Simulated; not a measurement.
# Cr4S4, r2SCAN: a self-consistent calculation at fixed positions

Program: an electronic-structure code (development build), plane waves with its own PAW datasets. The cell matches entry 9008888 of the Crystallography Open Database, at 0.994 times its volume per atom.

## Input

Lengths are in Å, energies in eV and positions fractional. Keys for the starting density, mixing and convergence are left out.

```yaml
crystal:
  lattice:
    - [1.72067607, 2.98030278, 0.0]
    - [-1.72067607, 2.98030278, 5.74290611]
    - [3.44135215, 0.0, 5.74290611]
  atoms:
    - { symbol: Cr, position: [0.0, 0.0, 0.0] }
    - { symbol: Cr, position: [0.5, 0.5, 0.5] }
    - { symbol: Cr, position: [0.25, 0.75, 0.75] }
    - { symbol: Cr, position: [0.75, 0.25, 0.25] }
    - { symbol: S, position: [0.375, 0.29167, 0.95833] }
    - { symbol: S, position: [0.875, 0.79167, 0.45833] }
    - { symbol: S, position: [0.124995, 0.208335, 0.541665] }
    - { symbol: S, position: [0.624995, 0.708335, 0.041665] }
kpoints:
  mp_grid: { grid: [6, 4, 4], shift: [0.5, 0.0, 0.0] }
magnetization:
  spin_polarized: true
scf:
  occupations: { method: fermi_dirac }
hamiltonian:
  pseudopotentials: { kind: paw }
  xc: r2scan
basis:
  ecutwfc: 500
```

## Result

- Free energy: -17160.7092 eV per cell, -2145.0886 eV per atom (its zero depends on the PAW datasets)
- Energy extrapolated to zero smearing: -17160.6422 eV per cell
- Valence electrons: 80
- k-points at the start of the run: 48 (the crystal's symmetry wasn't imposed)
- Spin: collinear
- Total spin moment of the cell: about 0.0 μB

Electrons near each atom are the smooth valence density's integral over a sphere (radii in Å: Cr 1.40, S 1.32). The spheres may overlap, only waves up to 11 Å⁻¹ are summed, and the values aren't ionic charges. The spin moments are the program's own, from other spheres that don't overlap.

| Atom | Electrons | Spin moment, μB |
|---|---|---|
| Cr 1 | 13.42 | -3.17 |
| Cr 2 | 13.42 | 3.17 |
| Cr 3 | 13.42 | -3.17 |
| Cr 4 | 13.42 | 3.17 |
| S 5 | 5.65 | 0.00 |
| S 6 | 5.65 | 0.00 |
| S 7 | 5.65 | -0.03 |
| S 8 | 5.65 | 0.03 |

Long-wave Fourier components of the smooth valence density, as its integral over the cell times exp(-iG·r), in electrons:

| h k l | d, Å | Re | Im |
|---|---|---|---|
| 1 1 0 | 2.980 | 32.2 | 0.02 |
| 0 1 -1 | 2.980 | 32.3 | 0.02 |
| 1 0 1 | 2.980 | 32.2 | -0.02 |
| 0 2 2 | 2.872 | 26.7 | 0.00 |
| 1 0 -1 | 2.645 | -7.19 | 0.03 |
| 1 2 1 | 2.645 | 7.19 | -0.03 |
| 0 0 2 | 2.645 | 7.16 | 0.01 |
| 1 1 2 | 2.645 | -7.19 | -0.03 |
| 0 2 0 | 2.645 | -7.16 | 0.01 |
| 1 -1 0 | 2.645 | 7.19 | 0.03 |
| 1 -1 -2 | 2.068 | 29.6 | 0.00 |
| 1 3 2 | 2.068 | 29.6 | 0.00 |
| 0 1 3 | 2.068 | 29.6 | -0.02 |
| 1 2 3 | 2.068 | 29.6 | 0.00 |

This state isn't known to be the ground state.
